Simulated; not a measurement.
# Cr2As2, r2SCAN +U: a self-consistent calculation at fixed positions

Program: an electronic-structure code (development build), plane waves with its own PAW datasets. The cell is a known structure type with other elements put in, at an estimated volume. It was generated, and needn't be a real material.

## Input

Lengths are in Å, energies in eV and positions fractional. Keys for the starting density, mixing and convergence are left out.

```yaml
crystal:
  lattice:
    - [2.52663829, 2.52663829, 0.0]
    - [-2.52663829, 2.52663829, 0.0]
    - [0.0, 0.0, 5.05327658]
  atoms:
    - { symbol: Cr, position: [0.0, 0.0, 0.0], spin: 3.0 }
    - { symbol: Cr, position: [0.5, 0.5, 0.5], spin: 3.0 }
    - { symbol: As, position: [0.0, 0.0, 0.5] }
    - { symbol: As, position: [0.5, 0.5, 0.0] }
kpoints:
  mp_grid: { grid: [5, 5, 4], shift: [0.0, 0.0, 0.0] }
magnetization:
  spin_polarized: true
scf:
  occupations: { method: fermi_dirac, width: 0.0142 }
hamiltonian:
  pseudopotentials: { kind: paw }
  xc: r2scan
  hubbard:
    projectors: all-electron-ortho-atomic
    sites: [{ species: Cr, l: d, u_eff: 3.94 }]
basis:
  ecutwfc: 500
```

## Result

- Free energy: -16491.3296 eV per cell, -4122.8324 eV per atom (its zero depends on the PAW datasets)
- Energy extrapolated to zero smearing: -16491.3294 eV per cell
- Valence electrons: 58
- k-points at the start of the run: 51 (the crystal's symmetry wasn't imposed)
- Spin: collinear
- Total spin moment of the cell: about 6.3 μB

Electrons near each atom are the smooth valence density's integral over a sphere (radii in Å: Cr 1.40, As 1.40). The spheres may overlap, only waves up to 11 Å⁻¹ are summed, and the values aren't ionic charges. The spin moments are the program's own, from other spheres that don't overlap.

| Atom | Electrons | Spin moment, μB |
|---|---|---|
| Cr 1 | 13.37 | 3.40 |
| Cr 2 | 13.37 | 3.38 |
| As 3 | 14.43 | -0.40 |
| As 4 | 14.44 | -0.39 |

Long-wave Fourier components of the smooth valence density, as the integral over the cell of the density times exp(-iG·r), in electrons:

| h k l | d, Å | Re | Im |
|---|---|---|---|
| 0 1 1 | 2.917 | -1.38 | 0.00 |
| 0 1 -1 | 2.917 | -1.38 | 0.00 |
| 1 0 1 | 2.917 | -1.38 | 0.00 |
| 1 0 -1 | 2.917 | -1.38 | 0.00 |
| 1 -1 0 | 2.527 | 34.4 | 0.00 |
| 0 0 2 | 2.527 | 34.4 | 0.00 |
| 1 1 0 | 2.527 | 34.4 | 0.00 |
| 0 2 0 | 1.787 | 24.3 | 0.00 |
| 1 1 2 | 1.787 | 24.3 | 0.00 |
| 1 1 -2 | 1.787 | 24.3 | 0.00 |
| 1 -1 2 | 1.787 | 24.3 | 0.00 |
| 1 -1 -2 | 1.787 | 24.3 | 0.00 |
| 2 0 0 | 1.787 | 24.3 | 0.00 |
| 0 0 3 | 1.684 | -0.05 | 0.00 |

This state isn't known to be the ground state.
